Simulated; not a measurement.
# Mn2Li4O4, r2SCAN +U: a self-consistent calculation at fixed positions

Program: an electronic-structure code (development build), plane waves with its own PAW datasets. The cell is a known structure type with other elements put in, at an estimated volume. It was generated, and needn't be a real material.

## Input

Lengths are in Å, energies in eV and positions fractional. Keys for the starting density, mixing and convergence are left out.

```yaml
crystal:
  lattice:
    - [3.77369187, 3.00180051, 0.0]
    - [5.66053831, 1.50089975, -4.71913265]
    - [1.88684644, 4.50270026, -4.71913265]
  atoms:
    - { symbol: Mn, position: [0.0, 0.0, 0.0] }
    - { symbol: Mn, position: [0.5, 0.5, 0.5] }
    - { symbol: Li, position: [0.03, 0.235, 0.235] }
    - { symbol: Li, position: [0.53, 0.735, 0.735] }
    - { symbol: Li, position: [0.47, 0.265, 0.265] }
    - { symbol: Li, position: [0.97, 0.765, 0.765] }
    - { symbol: O, position: [0.036, 0.107, 0.607] }
    - { symbol: O, position: [0.536, 0.607, 0.107] }
    - { symbol: O, position: [0.464, 0.393, 0.893] }
    - { symbol: O, position: [0.964, 0.893, 0.393] }
kpoints:
  mp_grid: { grid: [5, 4, 4], shift: [0.5, 0.0, 0.0] }
magnetization:
  spin_polarized: true
scf:
  occupations: { method: fermi_dirac }
hamiltonian:
  pseudopotentials: { kind: paw }
  xc: r2scan
  hubbard:
    projectors: all-electron-ortho-atomic
    sites: [{ species: Mn, l: d, u: 2.37, j: 0.44 }]
basis:
  ecutwfc: 500
```

## Result

- Free energy: -10909.9543 eV per cell, -1090.9954 eV per atom (its zero depends on the PAW datasets)
- Energy extrapolated to zero smearing: -10909.9280 eV per cell
- Valence electrons: 66
- k-points at the start of the run: 42
- Spin: collinear
- Total spin moment of the cell: about 9.7 μB

Electrons near each atom are the smooth valence density's integral over a sphere (radii in Å: Mn 1.40, Li 1.40, O 0.95). The spheres may overlap, only waves up to 11 Å⁻¹ are summed, and the values aren't ionic charges. The spin moments are the program's own, from other spheres that don't overlap.

| Atom | Electrons | Spin moment, μB |
|---|---|---|
| Mn 1 | 14.54 | 3.93 |
| Mn 2 | 14.54 | 3.93 |
| Li 3 | 3.85 | 0.00 |
| Li 4 | 3.85 | 0.00 |
| Li 5 | 3.85 | 0.00 |
| Li 6 | 3.85 | 0.00 |
| O 7 | 5.78 | 0.08 |
| O 8 | 5.78 | 0.08 |
| O 9 | 5.78 | 0.08 |
| O 10 | 5.78 | 0.08 |

Long-wave Fourier components of the smooth valence density, as its integral over the cell times exp(-iG·r), in electrons:

| h k l | d, Å | Re | Im |
|---|---|---|---|
| 0 1 1 | 4.719 | 10.8 | 0.00 |
| 1 1 0 | 3.504 | 34.2 | 0.00 |
| 1 2 1 | 3.504 | 34.2 | 0.00 |
| 1 0 1 | 2.861 | 8.18 | 0.00 |
| 1 1 2 | 2.861 | 8.18 | 0.00 |
| 1 0 -1 | 2.417 | 5.88 | 0.00 |
| 1 3 2 | 2.417 | 5.88 | 0.00 |
| 0 2 2 | 2.360 | 10.3 | 0.00 |
| 2 2 2 | 2.349 | 9.34 | 0.00 |
| 0 1 -1 | 2.349 | 9.33 | 0.00 |
| 1 2 3 | 2.172 | 30.4 | 0.00 |
| 1 -1 0 | 2.172 | 30.4 | 0.00 |
| 2 3 3 | 2.103 | 12.9 | 0.00 |
| 0 0 2 | 2.103 | 12.9 | 0.00 |

This state isn't known to be the ground state.
